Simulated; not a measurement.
# Ba2Zn2S2O2, a composed functional: a self-consistent calculation at fixed positions

Program: an electronic-structure code (development build), plane waves with its own PAW datasets. The cell is disordered. It was generated, and needn't be a real material.

## Input

Lengths are in Å, energies in eV and positions fractional. Keys for the starting density, mixing and convergence are left out.

```yaml
crystal:
  lattice:
    - [5.441108, 0.279305, -0.320728]
    - [0.474604, 6.591877, -0.452768]
    - [0.494496, -0.536518, 4.848504]
  atoms:
    - { symbol: Ba, position: [0.855234, 0.892796, 0.595138] }
    - { symbol: Ba, position: [0.383572, 0.765199, 0.074289] }
    - { symbol: Zn, position: [0.68733, 0.422126, 0.605339] }
    - { symbol: Zn, position: [0.423847, 0.275352, 0.954729] }
    - { symbol: S, position: [0.847995, 0.184781, 0.171996] }
    - { symbol: S, position: [0.917375, 0.560415, 0.005863] }
    - { symbol: O, position: [0.041548, 0.253766, 0.823825] }
    - { symbol: O, position: [0.277661, 0.108585, 0.552384] }
kpoints:
  mp_grid: { grid: [4, 3, 4], shift: [0.0, 0.5, 0.0] }
magnetization:
  spin_polarized: false
scf:
  occupations: { method: fermi_dirac }
  lower_state_search: "off"
hamiltonian:
  pseudopotentials: { kind: paw }
  xc: { exchange: r2scan, correlation: pbesol }
basis:
  ecutwfc: 500
```

## Result

- Free energy: -21565.1711 eV per cell, -2695.6464 eV per atom (its zero depends on the PAW datasets)
- Energy extrapolated to zero smearing: -21565.0711 eV per cell
- Valence electrons: 68
- k-points at the start of the run: 26
- Spin: not polarised

Electrons near each atom are the smooth valence density's integral over a sphere (radii in Å: Ba 1.40, Zn 1.40, S 1.32, O 0.95). The spheres may overlap, only waves up to 11 Å⁻¹ are summed, and the values aren't ionic charges.

| Atom | Electrons |
|---|---|
| Ba 1 | 7.40 |
| Ba 2 | 7.41 |
| Zn 3 | 11.17 |
| Zn 4 | 11.04 |
| S 5 | 5.31 |
| S 6 | 5.40 |
| O 7 | 5.48 |
| O 8 | 5.45 |

Long-wave Fourier components of the smooth valence density, as the integral over the cell of the density times exp(-iG·r), in electrons:

| h k l | d, Å | Re | Im |
|---|---|---|---|
| 0 1 0 | 6.469 | -3.22 | -15.7 |
| 1 0 0 | 5.404 | -3.13 | 5.06 |
| 0 0 1 | 4.824 | 5.82 | 12.3 |
| 1 1 0 | 4.453 | 2.45 | -5.57 |
| 0 1 -1 | 4.240 | -13.3 | 1.00 |
| 1 -1 0 | 3.897 | 5.64 | -12.0 |
| 1 0 1 | 3.710 | -5.79 | -8.81 |
| 0 1 1 | 3.578 | 4.40 | -6.47 |
| 1 0 -1 | 3.497 | -1.27 | -9.45 |
| 1 1 -1 | 3.396 | -6.34 | 9.19 |
| 1 -1 1 | 3.279 | 3.15 | 14.2 |
| 0 2 0 | 3.235 | -9.64 | 5.66 |
| 1 1 1 | 3.161 | -2.67 | 4.71 |
| 1 2 0 | 2.957 | -4.59 | 5.03 |

This state isn't known to be the ground state.
